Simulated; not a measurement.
# Cu2Ba2Te6Y2, a composed functional: a self-consistent calculation at fixed positions

Program: an electronic-structure code (development build), plane waves with its own PAW datasets. The cell is disordered. It was generated, and needn't be a real material.

## Input

Lengths are in Å, energies in eV and positions fractional. Keys for the starting density, mixing and convergence are left out.

```yaml
crystal:
  lattice:
    - [8.248463, -0.109383, -1.25458]
    - [1.32555, 6.666204, 0.856366]
    - [0.357168, -0.091899, 6.922832]
  atoms:
    - { symbol: Cu, position: [0.418031, 0.468436, 0.630599] }
    - { symbol: Cu, position: [0.676189, 0.686875, 0.613415] }
    - { symbol: Ba, position: [0.673261, 0.987776, 0.195107] }
    - { symbol: Ba, position: [0.066614, 0.590836, 0.334496] }
    - { symbol: Te, position: [0.451358, 0.056553, 0.570984] }
    - { symbol: Te, position: [0.100759, 0.099748, 0.516913] }
    - { symbol: Te, position: [0.047685, 0.076148, 0.102146] }
    - { symbol: Te, position: [0.982242, 0.673784, 0.840049] }
    - { symbol: "Y", position: [0.335845, 0.794812, 0.934549] }
    - { symbol: "Y", position: [0.778504, 0.214106, 0.721787] }
    - { symbol: Te, position: [0.257243, 0.345509, 0.958556] }
    - { symbol: Te, position: [0.562105, 0.468283, 0.270006] }
kpoints:
  mp_grid: { grid: [3, 3, 3], shift: [0.0, 0.5, 0.5] }
magnetization:
  spin_polarized: false
scf:
  occupations: { method: gaussian, width: 0.292 }
  lower_state_search: "off"
hamiltonian:
  pseudopotentials: { kind: paw }
  xc: { exchange: { slater: 0.33, b88: 0.67 }, correlation: lyp }
basis:
  ecutwfc: 420
```

## Result

- Free energy: -74104.5145 eV per cell, -6175.3762 eV per atom (its zero depends on the PAW datasets)
- Energy extrapolated to zero smearing: -74104.3564 eV per cell
- Valence electrons: 176
- k-points at the start of the run: 14
- Spin: not polarised

Electrons near each atom are the smooth valence density's integral over a sphere (radii in Å: Cu 1.40, Ba 1.40, Te 1.40, Y 1.40). The spheres may overlap, only waves up to 11 Å⁻¹ are summed, and the values aren't ionic charges.

| Atom | Electrons |
|---|---|
| Cu 1 | 18.27 |
| Cu 2 | 18.21 |
| Ba 3 | 7.38 |
| Ba 4 | 7.35 |
| Te 5 | 14.15 |
| Te 6 | 14.18 |
| Te 7 | 14.22 |
| Te 8 | 14.13 |
| Y 9 | 8.78 |
| Y 10 | 8.74 |
| Te 11 | 14.12 |
| Te 12 | 14.09 |

Long-wave Fourier components of the smooth valence density, as its integral over the cell times exp(-iG·r), in electrons:

| h k l | d, Å | Re | Im |
|---|---|---|---|
| 1 0 0 | 8.176 | -11.3 | -12.4 |
| 0 0 1 | 6.830 | -16.4 | 24.3 |
| 0 1 0 | 6.696 | -9.83 | -4.05 |
| 1 1 0 | 5.688 | 3.76 | -0.71 |
| 1 0 -1 | 5.585 | 25.3 | -7.53 |
| 0 1 1 | 5.157 | -8.15 | -9.97 |
| 1 0 1 | 4.955 | 28.0 | -21.9 |
| 1 -1 0 | 4.788 | 42.0 | -1.72 |
| 0 1 -1 | 4.478 | 12.4 | 9.94 |
| 1 1 1 | 4.448 | -2.91 | 0.06 |
| 1 1 -1 | 4.298 | 9.33 | 26.6 |
| 1 -1 -1 | 4.280 | -15.6 | 9.27 |
| 2 0 0 | 4.088 | 20.6 | -14.5 |
| 2 1 0 | 3.795 | 4.65 | -7.47 |

This state isn't known to be the ground state.
